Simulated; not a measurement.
# La2NiO4, r2SCAN: a self-consistent calculation at fixed positions

Program: an electronic-structure code (development build), plane waves with its own PAW datasets. The cell matches entry 2002186 of the Crystallography Open Database, at 1.008 times its volume per atom.

## Input

Lengths are in Å, energies in eV and positions fractional. Keys for the starting density, mixing and convergence are left out.

```yaml
crystal:
  lattice:
    - [-1.942874, 1.942874, 6.35744866]
    - [1.942874, -1.942874, 6.35744866]
    - [1.942874, 1.942874, -6.35744866]
  atoms:
    - { symbol: La, position: [0.3625, 0.3625, 0.0] }
    - { symbol: La, position: [0.6375, 0.6375, 0.0] }
    - { symbol: Ni, position: [0.0, 0.0, 0.0] }
    - { symbol: O, position: [0.5, 0.0, 0.5] }
    - { symbol: O, position: [0.0, 0.5, 0.5] }
    - { symbol: O, position: [0.1797, 0.1797, 0.0] }
    - { symbol: O, position: [0.8203, 0.8203, 0.0] }
kpoints:
  mp_grid: { grid: [5, 5, 7], shift: [0.5, 0.5, 0.0] }
magnetization:
  spin_polarized: true
scf:
  occupations: { method: gaussian, width: 0.2818 }
hamiltonian:
  pseudopotentials: { kind: paw }
  xc: r2scan
basis:
  ecutwfc: 500
```

## Result

- Free energy: -20659.0973 eV per cell, -2951.2996 eV per atom (its zero depends on the PAW datasets)
- Energy extrapolated to zero smearing: -20659.0899 eV per cell
- Valence electrons: 64
- k-points at the start of the run: 54
- Spin: collinear
- Total spin moment of the cell: about 1.9 μB

Electrons near each atom are the smooth valence density's integral over a sphere (radii in Å: La 1.40, Ni 1.38, O 0.95). The spheres may overlap, only waves up to 11 Å⁻¹ are summed, and the values aren't ionic charges. The spin moments are the program's own, from other spheres that don't overlap.

| Atom | Electrons | Spin moment, μB |
|---|---|---|
| La 1 | 8.16 | 0.00 |
| La 2 | 8.16 | 0.00 |
| Ni 3 | 18.11 | 1.59 |
| O 4 | 5.79 | 0.09 |
| O 5 | 5.79 | 0.09 |
| O 6 | 5.65 | 0.07 |
| O 7 | 5.65 | 0.07 |

Long-wave Fourier components of the smooth valence density, as its integral over the cell times exp(-iG·r), in electrons:

| h k l | d, Å | Re | Im |
|---|---|---|---|
| 1 1 -1 | 6.357 | 18.2 | 0.00 |
| 0 1 0 | 3.716 | 11.9 | 0.00 |
| 0 1 -1 | 3.716 | 11.9 | 0.00 |
| 1 0 0 | 3.716 | 11.9 | 0.00 |
| 1 0 -1 | 3.716 | 11.9 | 0.00 |
| 2 2 -2 | 3.179 | 13.1 | 0.00 |
| 1 2 -2 | 2.864 | 10.9 | 0.00 |
| 2 1 -2 | 2.864 | 10.9 | 0.00 |
| 2 1 -1 | 2.864 | 10.9 | 0.00 |
| 1 2 -1 | 2.864 | 10.9 | 0.00 |
| 0 0 1 | 2.748 | 19.8 | 0.00 |
| 1 -1 0 | 2.748 | 19.8 | 0.00 |
| 0 2 -1 | 2.522 | -1.70 | 0.00 |
| 1 1 0 | 2.522 | -1.70 | 0.00 |

This state isn't known to be the ground state.
